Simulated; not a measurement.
# Na2Sb2O6, a composed functional: a self-consistent calculation at fixed positions

Program: an electronic-structure code (development build), plane waves with its own PAW datasets. The cell matches entry 9005220 of the Crystallography Open Database, at 0.979 times its volume per atom.

## Input

Lengths are in Å, energies in eV and positions fractional. Keys for the starting density, mixing and convergence are left out.

```yaml
crystal:
  lattice:
    - [2.63174989, 1.5194446, 5.27310138]
    - [-2.63174989, 1.5194446, 5.27310138]
    - [0.0, -3.03887927, 5.27310138]
  atoms:
    - { symbol: Na, position: [0.6391, 0.6391, 0.6391] }
    - { symbol: Na, position: [0.3609, 0.3609, 0.3609] }
    - { symbol: Sb, position: [0.83904, 0.83904, 0.83904] }
    - { symbol: Sb, position: [0.16096, 0.16096, 0.16096] }
    - { symbol: O, position: [0.8099, 0.0413, 0.4402] }
    - { symbol: O, position: [0.4402, 0.8099, 0.0413] }
    - { symbol: O, position: [0.0413, 0.4402, 0.8099] }
    - { symbol: O, position: [0.1901, 0.9587, 0.5598] }
    - { symbol: O, position: [0.5598, 0.1901, 0.9587] }
    - { symbol: O, position: [0.9587, 0.5598, 0.1901] }
kpoints:
  mp_grid: { grid: [4, 4, 4], shift: [0.0, 0.0, 0.0] }
magnetization:
  spin_polarized: false
scf:
  occupations: { method: fermi_dirac }
  lower_state_search: "off"
hamiltonian:
  pseudopotentials: { kind: paw }
  xc: { exchange: r2scan, correlation: pbe }
basis:
  ecutwfc: 500
```

## Result

- Free energy: -19389.5552 eV per cell, -1938.9555 eV per atom (its zero depends on the PAW datasets)
- Energy extrapolated to zero smearing: -19389.5552 eV per cell
- Valence electrons: 84
- k-points at the start of the run: 14
- Spin: not polarised

Electrons near each atom are the smooth valence density's integral over a sphere (radii in Å: Na 1.40, Sb 1.40, O 0.95). The spheres may overlap, only waves up to 11 Å⁻¹ are summed, and the values aren't ionic charges.

| Atom | Electrons |
|---|---|
| Na 1 | 8.40 |
| Na 2 | 8.40 |
| Sb 3 | 14.05 |
| Sb 4 | 14.05 |
| O 5 | 5.84 |
| O 6 | 5.84 |
| O 7 | 5.84 |
| O 8 | 5.84 |
| O 9 | 5.84 |
| O 10 | 5.84 |

Long-wave Fourier components of the smooth valence density, as its integral over the cell times exp(-iG·r), in electrons:

| h k l | d, Å | Re | Im |
|---|---|---|---|
| 1 1 1 | 5.273 | -18.6 | 0.00 |
| 0 0 1 | 4.380 | 6.26 | 0.00 |
| 0 1 0 | 4.380 | 6.26 | 0.00 |
| 1 0 0 | 4.380 | 6.26 | 0.00 |
| 0 1 1 | 3.949 | -15.8 | 0.00 |
| 1 0 1 | 3.949 | -15.8 | 0.00 |
| 1 1 0 | 3.949 | -15.8 | 0.00 |
| 1 1 2 | 2.987 | -21.4 | 0.00 |
| 1 2 1 | 2.987 | -21.4 | 0.00 |
| 2 1 1 | 2.987 | -21.4 | 0.00 |
| 2 2 2 | 2.637 | 0.24 | 0.00 |
| 0 1 -1 | 2.632 | 16.8 | 0.00 |
| 1 0 -1 | 2.632 | 16.8 | 0.00 |
| 1 -1 0 | 2.632 | 16.8 | 0.00 |

This state isn't known to be the ground state.
